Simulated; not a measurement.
# AsAg2KO4, r2SCAN: a self-consistent calculation at fixed positions

Program: an electronic-structure code (development build), plane waves with its own PAW datasets. The cell is a crystal's, with a point defect. It was generated, and needn't be a real material.

## Input

Lengths are in Å, energies in eV and positions fractional. Keys for the starting density, mixing and convergence are left out.

```yaml
crystal:
  lattice:
    - [-3.147897, 2.92635, 3.680432]
    - [2.945049, -2.97566, 3.552442]
    - [3.23397, 3.061734, -3.721538]
  atoms:
    - { symbol: As, position: [0.235976, 0.74459, 0.48631] }
    - { symbol: Ag, position: [0.755632, 0.264733, 0.5114] }
    - { symbol: Ag, position: [0.006778, 0.02465, 0.010869] }
    - { symbol: K, position: [0.508929, 0.504074, 0.989119] }
    - { symbol: O, position: [0.053209, 0.704418, 0.005645] }
    - { symbol: O, position: [0.291804, 0.303678, 0.340143] }
    - { symbol: O, position: [0.697459, 0.998805, 0.028417] }
    - { symbol: O, position: [0.004378, 0.974297, 0.657686] }
kpoints:
  mp_grid: { grid: [4, 4, 4], shift: [0.5, 0.5, 0.5] }
magnetization:
  spin_polarized: false
scf:
  occupations: { method: fermi_dirac }
  lower_state_search: "off"
hamiltonian:
  pseudopotentials: { kind: paw }
  xc: r2scan
basis:
  ecutwfc: 500
```

## Result

- Free energy: -23876.2770 eV per cell, -2984.5346 eV per atom (its zero depends on the PAW datasets)
- Energy extrapolated to zero smearing: -23876.2046 eV per cell
- Valence electrons: 86
- k-points at the start of the run: 32
- Spin: not polarised

Electrons near each atom are the smooth valence density's integral over a sphere (radii in Å: As 1.40, Ag 1.40, K 1.40, O 0.95). The spheres may overlap, only waves up to 11 Å⁻¹ are summed, and the values aren't ionic charges.

| Atom | Electrons |
|---|---|
| As 1 | 13.47 |
| Ag 2 | 17.83 |
| Ag 3 | 19.99 |
| K 4 | 7.85 |
| O 5 | 5.62 |
| O 6 | 5.82 |
| O 7 | 5.64 |
| O 8 | 5.56 |

Long-wave Fourier components of the smooth valence density, as its integral over the cell times exp(-iG·r), in electrons:

| h k l | d, Å | Re | Im |
|---|---|---|---|
| 1 0 -1 | 4.825 | 14.0 | -2.00 |
| 0 1 -1 | 4.638 | 15.0 | 5.26 |
| 1 0 0 | 4.581 | 17.7 | 1.31 |
| 0 1 0 | 4.569 | 14.1 | -4.68 |
| 0 0 1 | 4.357 | -0.83 | -1.65 |
| 1 -1 0 | 4.238 | -0.06 | 0.13 |
| 1 1 -1 | 3.612 | -10.2 | -2.39 |
| 1 -1 -1 | 3.085 | 29.9 | 3.69 |
| 1 -1 1 | 2.993 | 32.6 | 3.02 |
| 1 1 -2 | 2.849 | 36.9 | 11.4 |
| 2 0 -1 | 2.789 | 35.9 | -13.6 |
| 1 1 0 | 2.717 | 36.1 | 7.99 |
| 0 2 -1 | 2.711 | 35.6 | -14.6 |
| 1 0 -2 | 2.639 | 1.56 | 12.7 |

This state isn't known to be the ground state.
